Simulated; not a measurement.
# PrS2Rb, a composed functional: a self-consistent calculation at fixed positions

Program: an electronic-structure code (development build), plane waves with its own PAW datasets. The cell matches entry 4030792 of the Crystallography Open Database, at 1.014 times its volume per atom.

## Input

Lengths are in Å, energies in eV and positions fractional. Keys for the starting density, mixing and convergence are left out.

```yaml
crystal:
  lattice:
    - [4.241192, 0.0, 0.0]
    - [-2.120596, 3.672987, 0.0]
    - [-2.120596, 1.224329, 7.668841]
  atoms:
    - { symbol: Pr, position: [0.5, 0.5, 0.5] }
    - { symbol: S, position: [0.2329, 0.7671, 0.6987] }
    - { symbol: S, position: [0.7671, 0.2329, 0.3013] }
    - { symbol: Rb, position: [0.0, 0.0, 0.0] }
kpoints:
  mp_grid: { grid: [5, 5, 3], shift: [0.5, 0.5, 0.5] }
magnetization:
  spin_polarized: false
scf:
  occupations: { method: fermi_dirac }
  lower_state_search: "off"
hamiltonian:
  pseudopotentials: { kind: paw }
  xc: { exchange: { rpw86: 0.77, b88: 0.23 }, correlation: lda }
basis:
  ecutwfc: 420
```

## Result

- Free energy: -12262.4876 eV per cell, -3065.6219 eV per atom (its zero depends on the PAW datasets)
- Energy extrapolated to zero smearing: -12262.2724 eV per cell
- Valence electrons: 34
- k-points at the start of the run: 24
- Spin: not polarised

Electrons near each atom are the smooth valence density's integral over a sphere (radii in Å: Pr 1.40, S 1.32, Rb 1.40). The spheres may overlap, only waves up to 11 Å⁻¹ are summed, and the values aren't ionic charges.

| Atom | Electrons |
|---|---|
| Pr 1 | 10.36 |
| S 2 | 5.41 |
| S 3 | 5.41 |
| Rb 4 | 7.47 |

Long-wave Fourier components of the smooth valence density, as its integral over the cell times exp(-iG·r), in electrons:

| h k l | d, Å | Re | Im |
|---|---|---|---|
| 0 0 1 | 7.669 | -6.80 | 0.00 |
| 0 0 2 | 3.834 | 6.70 | 0.00 |
| 0 1 0 | 3.627 | -1.08 | 0.00 |
| 1 0 0 | 3.627 | -1.08 | 0.00 |
| 1 -1 -1 | 3.627 | -1.08 | 0.00 |
| 0 1 1 | 3.499 | 5.02 | 0.00 |
| 1 0 -1 | 3.499 | 5.02 | 0.00 |
| 1 -1 0 | 3.499 | 5.02 | 0.00 |
| 0 1 -1 | 3.096 | 15.5 | 0.00 |
| 1 0 1 | 3.096 | 15.5 | 0.00 |
| 1 -1 -2 | 3.096 | 15.5 | 0.00 |
| 0 1 2 | 2.871 | 1.23 | 0.00 |
| 1 0 -2 | 2.871 | 1.23 | 0.00 |
| 1 -1 1 | 2.871 | 1.23 | 0.00 |

This state isn't known to be the ground state.
